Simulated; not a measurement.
# O8W2Co2, revPBE: a self-consistent calculation at fixed positions

Program: an electronic-structure code (development build), plane waves with its own PAW datasets. The cell is strained, with displaced atoms. It was generated, and needn't be a real material.

## Input

Lengths are in Å, energies in eV and positions fractional. Keys for the starting density, mixing and convergence are left out.

```yaml
crystal:
  lattice:
    - [4.810336, -0.002687, 0.020361]
    - [-0.003273, 5.872678, -0.047275]
    - [0.021589, -0.041159, 5.088492]
  atoms:
    - { symbol: O, position: [0.242714, 0.372064, 0.390717] }
    - { symbol: O, position: [0.740362, 0.37501, 0.106295] }
    - { symbol: O, position: [0.752814, 0.632772, 0.60003] }
    - { symbol: O, position: [0.252233, 0.638304, 0.887612] }
    - { symbol: W, position: [0.996653, 0.176145, 0.259753] }
    - { symbol: W, position: [0.00392, 0.826414, 0.740222] }
    - { symbol: O, position: [0.217755, 0.10088, 0.933618] }
    - { symbol: O, position: [0.782869, 0.094777, 0.563017] }
    - { symbol: O, position: [0.786175, 0.901252, 0.076479] }
    - { symbol: O, position: [0.220619, 0.895876, 0.438201] }
    - { symbol: Co, position: [0.498708, 0.66182, 0.247527] }
    - { symbol: Co, position: [0.490137, 0.32874, 0.742274] }
kpoints:
  mp_grid: { grid: [4, 3, 4], shift: [0.5, 0.0, 0.0] }
magnetization:
  spin_polarized: false
scf:
  occupations: { method: fermi_dirac, width: 0.0795 }
  lower_state_search: "off"
hamiltonian:
  pseudopotentials: { kind: paw }
  xc: revpbe
basis:
  ecutwfc: 420
```

## Result

- Free energy: -35594.3269 eV per cell, -2966.1939 eV per atom (its zero depends on the PAW datasets)
- Energy extrapolated to zero smearing: -35594.2196 eV per cell
- Valence electrons: 110
- k-points at the start of the run: 24
- Spin: not polarised

Electrons near each atom are the smooth valence density's integral over a sphere (radii in Å: O 0.95, W 1.40, Co 1.39). The spheres may overlap, only waves up to 11 Å⁻¹ are summed, and the values aren't ionic charges.

| Atom | Electrons |
|---|---|
| O 1 | 5.75 |
| O 2 | 5.66 |
| O 3 | 5.72 |
| O 4 | 5.71 |
| W 5 | 13.30 |
| W 6 | 13.42 |
| O 7 | 5.69 |
| O 8 | 5.75 |
| O 9 | 5.68 |
| O 10 | 5.74 |
| Co 11 | 16.17 |
| Co 12 | 16.12 |

Long-wave Fourier components of the smooth valence density, as its integral over the cell times exp(-iG·r), in electrons:

| h k l | d, Å | Re | Im |
|---|---|---|---|
| 0 1 0 | 5.872 | -2.13 | 0.11 |
| 0 0 1 | 5.088 | -2.18 | -0.38 |
| 1 0 0 | 4.810 | -4.55 | -1.09 |
| 0 1 -1 | 3.876 | -3.94 | -0.69 |
| 0 1 1 | 3.815 | 3.39 | 1.31 |
| 1 -1 0 | 3.723 | 25.0 | -0.03 |
| 1 1 0 | 3.719 | 24.5 | 0.85 |
| 1 0 1 | 3.510 | 0.84 | -0.13 |
| 1 0 -1 | 3.481 | -2.80 | -0.16 |
| 1 -1 1 | 3.029 | 32.5 | -0.30 |
| 1 1 -1 | 3.008 | 33.9 | 0.03 |
| 1 1 1 | 2.997 | -32.4 | -1.89 |
| 1 -1 -1 | 2.981 | -34.2 | 0.30 |
| 0 2 0 | 2.936 | -16.3 | -0.39 |

This state isn't known to be the ground state.
